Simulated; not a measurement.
# Mg4Li4Cd4, a composed functional: a self-consistent calculation at fixed positions

Program: an electronic-structure code (development build), plane waves with its own PAW datasets. The cell is a known structure type with other elements put in, then strained and with its atoms displaced. It was generated, and needn't be a real material.

## Input

Lengths are in Å, energies in eV and positions fractional. Keys for the starting density, mixing and convergence are left out.

```yaml
crystal:
  lattice:
    - [8.221468, -0.043207, -0.029467]
    - [-0.021166, 4.070522, 0.007151]
    - [-0.02064, 0.010225, 5.852209]
  atoms:
    - { symbol: Mg, position: [0.143692, 0.258453, 0.022451] }
    - { symbol: Mg, position: [0.355125, 0.741119, 0.522878] }
    - { symbol: Mg, position: [0.644478, 0.251331, 0.483098] }
    - { symbol: Mg, position: [0.854367, 0.754901, 0.972328] }
    - { symbol: Li, position: [0.093496, 0.257175, 0.516408] }
    - { symbol: Li, position: [0.40683, 0.751293, 0.025055] }
    - { symbol: Li, position: [0.588525, 0.277237, 0.98027] }
    - { symbol: Li, position: [0.903023, 0.734397, 0.466286] }
    - { symbol: Cd, position: [0.380627, 0.265669, 0.264347] }
    - { symbol: Cd, position: [0.117698, 0.755139, 0.764785] }
    - { symbol: Cd, position: [0.874246, 0.241881, 0.231783] }
    - { symbol: Cd, position: [0.619253, 0.748679, 0.731005] }
kpoints:
  mp_grid: { grid: [3, 5, 3], shift: [0.0, 0.5, 0.5] }
magnetization:
  spin_polarized: false
scf:
  occupations: { method: fermi_dirac }
  lower_state_search: "off"
hamiltonian:
  pseudopotentials: { kind: paw }
  xc: { exchange: r2scan, correlation: pbe }
basis:
  ecutwfc: 500
```

## Result

- Free energy: -41589.8369 eV per cell, -3465.8197 eV per atom (its zero depends on the PAW datasets)
- Energy extrapolated to zero smearing: -41589.7829 eV per cell
- Valence electrons: 132
- k-points at the start of the run: 23
- Spin: not polarised

Electrons near each atom are the smooth valence density's integral over a sphere (radii in Å: Mg 1.40, Li 1.40, Cd 1.40). The spheres may overlap, only waves up to 11 Å⁻¹ are summed, and the values aren't ionic charges.

| Atom | Electrons |
|---|---|
| Mg 1 | 9.34 |
| Mg 2 | 9.36 |
| Mg 3 | 9.38 |
| Mg 4 | 9.37 |
| Li 5 | 3.09 |
| Li 6 | 3.12 |
| Li 7 | 3.14 |
| Li 8 | 3.12 |
| Cd 9 | 19.17 |
| Cd 10 | 19.15 |
| Cd 11 | 19.16 |
| Cd 12 | 19.17 |

Long-wave Fourier components of the smooth valence density, as its integral over the cell times exp(-iG·r), in electrons:

| h k l | d, Å | Re | Im |
|---|---|---|---|
| 1 0 0 | 8.221 | -0.49 | 0.72 |
| 0 0 1 | 5.852 | -0.10 | 0.24 |
| 1 0 -1 | 4.784 | 17.8 | -0.55 |
| 1 0 1 | 4.752 | 17.8 | 0.38 |
| 2 0 0 | 4.111 | -0.80 | 0.10 |
| 0 1 0 | 4.070 | -1.75 | 0.11 |
| 1 -1 0 | 3.663 | 2.08 | 1.28 |
| 1 1 0 | 3.633 | 2.58 | 2.09 |
| 2 0 -1 | 3.375 | -54.2 | -0.50 |
| 2 0 1 | 3.353 | 54.2 | 1.96 |
| 0 1 1 | 3.347 | -59.6 | 0.39 |
| 0 1 -1 | 3.336 | 60.6 | -1.71 |
| 1 -1 -1 | 3.114 | 12.8 | 0.49 |
| 1 -1 1 | 3.096 | 16.2 | -0.58 |

This state isn't known to be the ground state.
